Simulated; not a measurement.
# Sc4Cd12, PBE: a self-consistent calculation at fixed positions

Program: an electronic-structure code (development build), plane waves with its own PAW datasets. The cell is a slab in vacuum. It was generated, and needn't be a real material.

## Input

Lengths are in Å, energies in eV and positions fractional. Keys for the starting density, mixing and convergence are left out.

```yaml
crystal:
  lattice:
    - [4.735745, 0.0, 0.0]
    - [-0.056552, -6.145127, 0.0]
    - [0.0, 0.0, 21.983018]
  atoms:
    - { symbol: Sc, position: [0.291036, 0.37946, 0.012105] }
    - { symbol: Sc, position: [0.262163, 0.881131, 0.257355] }
    - { symbol: Sc, position: [0.714186, 0.863298, 0.09734] }
    - { symbol: Sc, position: [0.75248, 0.363115, 0.338901] }
    - { symbol: Cd, position: [0.270244, 0.12707, 0.139111] }
    - { symbol: Cd, position: [0.304491, 0.626131, 0.383478] }
    - { symbol: Cd, position: [0.73243, 0.102684, 0.215443] }
    - { symbol: Cd, position: [0.751231, 0.623376, 0.470073] }
    - { symbol: Cd, position: [0.255244, 0.849148, 0.015287] }
    - { symbol: Cd, position: [0.265287, 0.36821, 0.252919] }
    - { symbol: Cd, position: [0.778454, 0.59589, 0.228447] }
    - { symbol: Cd, position: [0.755155, 0.109427, 0.46192] }
    - { symbol: Cd, position: [0.257267, 0.62159, 0.137771] }
    - { symbol: Cd, position: [0.259348, 0.103722, 0.384992] }
    - { symbol: Cd, position: [0.738442, 0.386137, 0.107465] }
    - { symbol: Cd, position: [0.764478, 0.877276, 0.343211] }
kpoints:
  mp_grid: { grid: [4, 3, 1], shift: [0.0, 0.5, 0.0] }
magnetization:
  spin_polarized: false
scf:
  occupations: { method: fermi_dirac }
  lower_state_search: "off"
hamiltonian:
  pseudopotentials: { kind: paw }
  xc: pbe
basis:
  ecutwfc: 420
```

## Result

- Free energy: -107594.8172 eV per cell, -6724.6761 eV per atom (its zero depends on the PAW datasets)
- Energy extrapolated to zero smearing: -107594.6359 eV per cell
- Valence electrons: 284
- k-points at the start of the run: 7
- Spin: not polarised

Electrons near each atom are the smooth valence density's integral over a sphere (radii in Å: Sc 1.40, Cd 1.40). The spheres may overlap, only waves up to 11 Å⁻¹ are summed, and the values aren't ionic charges.

| Atom | Electrons |
|---|---|
| Sc 1 | 9.31 |
| Sc 2 | 9.56 |
| Sc 3 | 9.52 |
| Sc 4 | 9.54 |
| Cd 5 | 18.94 |
| Cd 6 | 18.83 |
| Cd 7 | 18.96 |
| Cd 8 | 18.66 |
| Cd 9 | 18.78 |
| Cd 10 | 18.94 |
| Cd 11 | 18.94 |
| Cd 12 | 18.70 |
| Cd 13 | 18.94 |
| Cd 14 | 18.85 |
| Cd 15 | 18.91 |
| Cd 16 | 18.92 |

Long-wave Fourier components of the smooth valence density, as its integral over the cell times exp(-iG·r), in electrons:

| h k l | d, Å | Re | Im |
|---|---|---|---|
| 0 0 1 | 21.983 | 1.49 | -182 |
| 0 0 2 | 10.992 | -7.82 | -2.19 |
| 0 0 3 | 7.328 | -11.9 | -49.4 |
| 0 1 0 | 6.145 | -0.24 | 4.23 |
| 0 1 1 | 5.918 | -12.0 | 1.21 |
| 0 1 -1 | 5.918 | -2.42 | -5.32 |
| 0 0 4 | 5.496 | -7.36 | 23.0 |
| 0 1 2 | 5.364 | -4.09 | 29.1 |
| 0 1 -2 | 5.364 | 19.3 | 0.03 |
| 1 0 0 | 4.736 | -14.2 | 0.97 |
| 0 1 3 | 4.709 | 19.2 | 11.0 |
| 0 1 -3 | 4.709 | 5.95 | 25.2 |
| 1 0 1 | 4.629 | -2.14 | -33.4 |
| 1 0 -1 | 4.629 | -5.06 | -49.9 |

This state isn't known to be the ground state.
